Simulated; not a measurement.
# NH3, PBE: a self-consistent calculation at fixed positions

Program: an electronic-structure code (development build), plane waves with its own PAW datasets. The system is an isolated atom, molecule or cluster in a periodic box.

## Input

Lengths are in Å, energies in eV and positions fractional. Keys for the starting density, mixing and convergence are left out.

```yaml
crystal:
  lattice:
    - [13.121564, 0.0, 0.0]
    - [0.0, 12.855629, 0.0]
    - [0.0, 0.0, 12.395353]
  atoms:
    - { symbol: "N", position: [0.496643335, 0.49550406, 0.466212476] }
    - { symbol: H, position: [0.559589969, 0.53861859, 0.46786254] }
    - { symbol: H, position: [0.440410031, 0.550479533, 0.475096831] }
    - { symbol: H, position: [0.491759695, 0.449520467, 0.533787524] }
kpoints:
  mp_grid: { grid: [1, 1, 1], shift: [0.0, 0.0, 0.0] }
magnetization:
  spin_polarized: false
scf:
  occupations: { method: fermi_dirac }
  lower_state_search: "off"
hamiltonian:
  pseudopotentials: { kind: paw }
  xc: pbe
basis:
  ecutwfc: 420
```

## Result

- Free energy: -432.5977 eV per cell, -108.1494 eV per atom (its zero depends on the PAW datasets)
- Energy extrapolated to zero smearing: -432.5977 eV per cell
- Valence electrons: 8
- k-points at the start of the run: 1
- Spin: not polarised

Electrons near each atom are the smooth valence density's integral over a sphere (radii in Å: N 1.02, H 0.66). The spheres may overlap, only waves up to 11 Å⁻¹ are summed, and the values aren't ionic charges.

| Atom | Electrons |
|---|---|
| N 1 | 5.44 |
| H 2 | 1.01 |
| H 3 | 0.95 |
| H 4 | 0.94 |

Long-wave Fourier components of the smooth valence density, as its integral over the cell times exp(-iG·r), in electrons:

| h k l | d, Å | Re | Im |
|---|---|---|---|
| 1 0 0 | 13.122 | -7.71 | -0.16 |
| 0 1 0 | 12.856 | -7.70 | 0.02 |
| 0 0 1 | 12.395 | -7.59 | -1.29 |
| 1 1 0 | 9.183 | 7.42 | 0.16 |
| 1 -1 0 | 9.183 | 7.42 | 0.14 |
| 1 0 1 | 9.011 | 7.30 | 1.39 |
| 1 0 -1 | 9.011 | 7.33 | -1.08 |
| 0 1 1 | 8.923 | 7.36 | 1.22 |
| 0 1 -1 | 8.923 | 7.26 | -1.27 |
| 1 1 1 | 7.379 | -7.09 | -1.35 |
| 1 1 -1 | 7.379 | -7.02 | 1.06 |
| 1 -1 1 | 7.379 | -6.98 | -1.35 |
| 1 -1 -1 | 7.379 | -7.10 | 1.06 |
| 2 0 0 | 6.561 | 6.90 | 0.30 |

This state isn't known to be the ground state.
